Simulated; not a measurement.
# Sr4Pd4In2, PBE: a self-consistent calculation at fixed positions

Program: an electronic-structure code (development build), plane waves with its own PAW datasets. The cell is strained, with displaced atoms. It was generated, and needn't be a real material.

## Input

Lengths are in Å, energies in eV and positions fractional. Keys for the starting density, mixing and convergence are left out.

```yaml
crystal:
  lattice:
    - [-0.002579, 5.862945, 0.005349]
    - [5.106859, -2.933713, 0.008359]
    - [1.895706, -0.007993, -7.83161]
  atoms:
    - { symbol: Sr, position: [0.484155, 0.700096, 0.651111] }
    - { symbol: Sr, position: [0.799547, 0.313332, 0.839239] }
    - { symbol: Sr, position: [0.505659, 0.291209, 0.352999] }
    - { symbol: Sr, position: [0.207203, 0.709628, 0.145159] }
    - { symbol: Pd, position: [0.259113, 0.249412, 0.014238] }
    - { symbol: Pd, position: [0.004417, 0.7399, 0.493359] }
    - { symbol: Pd, position: [0.727132, 0.708196, 0.993654] }
    - { symbol: Pd, position: [0.990988, 0.272268, 0.49578] }
    - { symbol: In, position: [0.141103, 0.004785, 0.750798] }
    - { symbol: In, position: [0.872152, 0.991917, 0.255824] }
kpoints:
  mp_grid: { grid: [4, 4, 3], shift: [0.5, 0.5, 0.5] }
magnetization:
  spin_polarized: false
scf:
  occupations: { method: fermi_dirac }
  lower_state_search: "off"
hamiltonian:
  pseudopotentials: { kind: paw }
  xc: pbe
basis:
  ecutwfc: 420
```

## Result

- Free energy: -53269.7157 eV per cell, -5326.9716 eV per atom (its zero depends on the PAW datasets)
- Energy extrapolated to zero smearing: -53269.6395 eV per cell
- Valence electrons: 138
- k-points at the start of the run: 24
- Spin: not polarised

Electrons near each atom are the smooth valence density's integral over a sphere (radii in Å: Sr 1.40, Pd 1.40, In 1.40). The spheres may overlap, only waves up to 11 Å⁻¹ are summed, and the values aren't ionic charges.

| Atom | Electrons |
|---|---|
| Sr 1 | 8.11 |
| Sr 2 | 8.12 |
| Sr 3 | 8.12 |
| Sr 4 | 8.12 |
| Pd 5 | 17.39 |
| Pd 6 | 17.41 |
| Pd 7 | 17.34 |
| Pd 8 | 17.36 |
| In 9 | 11.66 |
| In 10 | 11.72 |

Long-wave Fourier components of the smooth valence density, as its integral over the cell times exp(-iG·r), in electrons:

| h k l | d, Å | Re | Im |
|---|---|---|---|
| 0 0 1 | 7.836 | -0.80 | -1.35 |
| 1 -1 0 | 5.050 | 29.4 | -4.50 |
| 1 0 0 | 5.048 | 31.3 | -0.83 |
| 0 1 0 | 4.965 | 5.15 | 0.03 |
| 0 1 1 | 4.721 | -2.16 | -0.93 |
| 1 -1 -1 | 4.498 | 20.0 | -1.26 |
| 1 0 1 | 4.489 | -19.3 | -2.50 |
| 1 0 -1 | 4.034 | -25.1 | 0.26 |
| 1 -1 1 | 4.030 | 27.1 | -4.45 |
| 0 0 2 | 3.918 | 28.9 | 0.98 |
| 0 1 -1 | 3.811 | -0.37 | 1.31 |
| 0 1 2 | 3.498 | -5.00 | 0.18 |
| 1 -1 -2 | 3.293 | 2.66 | -1.28 |
| 1 0 2 | 3.287 | 0.16 | 2.28 |

This state isn't known to be the ground state.
